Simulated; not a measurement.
# Cd2S4Ni4, PBE: a self-consistent calculation at fixed positions

Program: an electronic-structure code (development build), plane waves with its own PAW datasets. The cell is a known structure type with other elements put in, then strained and with its atoms displaced. It was generated, and needn't be a real material.

## Input

Lengths are in Å, energies in eV and positions fractional. Keys for the starting density, mixing and convergence are left out.

```yaml
crystal:
  lattice:
    - [7.068111, -0.007002, 0.004526]
    - [-0.007002, 7.062779, -0.020226]
    - [0.002281, -0.010191, 3.568958]
  atoms:
    - { symbol: Cd, position: [0.007274, 0.990588, 0.994335] }
    - { symbol: Cd, position: [0.485877, 0.491656, 0.018115] }
    - { symbol: S, position: [0.182226, 0.667385, 0.474881] }
    - { symbol: S, position: [0.327325, 0.168817, 0.480762] }
    - { symbol: S, position: [0.81673, 0.332151, 0.539202] }
    - { symbol: S, position: [0.679393, 0.814761, 0.52664] }
    - { symbol: Ni, position: [0.372043, 0.86748, 0.999418] }
    - { symbol: Ni, position: [0.103165, 0.382967, 0.990009] }
    - { symbol: Ni, position: [0.60076, 0.138754, 0.996887] }
    - { symbol: Ni, position: [0.869642, 0.610786, 0.994415] }
kpoints:
  mp_grid: { grid: [3, 3, 5], shift: [0.5, 0.5, 0.5] }
magnetization:
  spin_polarized: false
scf:
  occupations: { method: fermi_dirac }
  lower_state_search: "off"
hamiltonian:
  pseudopotentials: { kind: paw }
  xc: pbe
basis:
  ecutwfc: 420
```

## Result

- Free energy: -43473.7001 eV per cell, -4347.3700 eV per atom (its zero depends on the PAW datasets)
- Energy extrapolated to zero smearing: -43473.5282 eV per cell
- Valence electrons: 136
- k-points at the start of the run: 23
- Spin: not polarised

Electrons near each atom are the smooth valence density's integral over a sphere (radii in Å: Cd 1.40, S 1.32, Ni 1.38). The spheres may overlap, only waves up to 11 Å⁻¹ are summed, and the values aren't ionic charges.

| Atom | Electrons |
|---|---|
| Cd 1 | 18.54 |
| Cd 2 | 18.60 |
| S 3 | 5.10 |
| S 4 | 5.08 |
| S 5 | 5.11 |
| S 6 | 5.06 |
| Ni 7 | 17.25 |
| Ni 8 | 17.27 |
| Ni 9 | 17.25 |
| Ni 10 | 17.30 |

Long-wave Fourier components of the smooth valence density, as its integral over the cell times exp(-iG·r), in electrons:

| h k l | d, Å | Re | Im |
|---|---|---|---|
| 1 0 0 | 7.068 | -0.69 | -2.38 |
| 0 1 0 | 7.063 | -3.82 | -0.57 |
| 1 -1 0 | 5.001 | -5.21 | -5.17 |
| 1 1 0 | 4.991 | -1.83 | -1.00 |
| 0 0 1 | 3.569 | 74.9 | 1.07 |
| 2 0 0 | 3.534 | 27.8 | 2.54 |
| 0 2 0 | 3.531 | 22.2 | 3.20 |
| 0 1 -1 | 3.193 | -2.94 | -2.00 |
| 1 0 1 | 3.188 | -1.83 | 1.01 |
| 1 0 -1 | 3.184 | 1.93 | -4.82 |
| 0 1 1 | 3.178 | -1.75 | 0.33 |
| 2 -1 0 | 3.163 | 31.2 | 3.54 |
| 1 -2 0 | 3.162 | -22.2 | -5.37 |
| 2 1 0 | 3.158 | -29.7 | -10.2 |

This state isn't known to be the ground state.
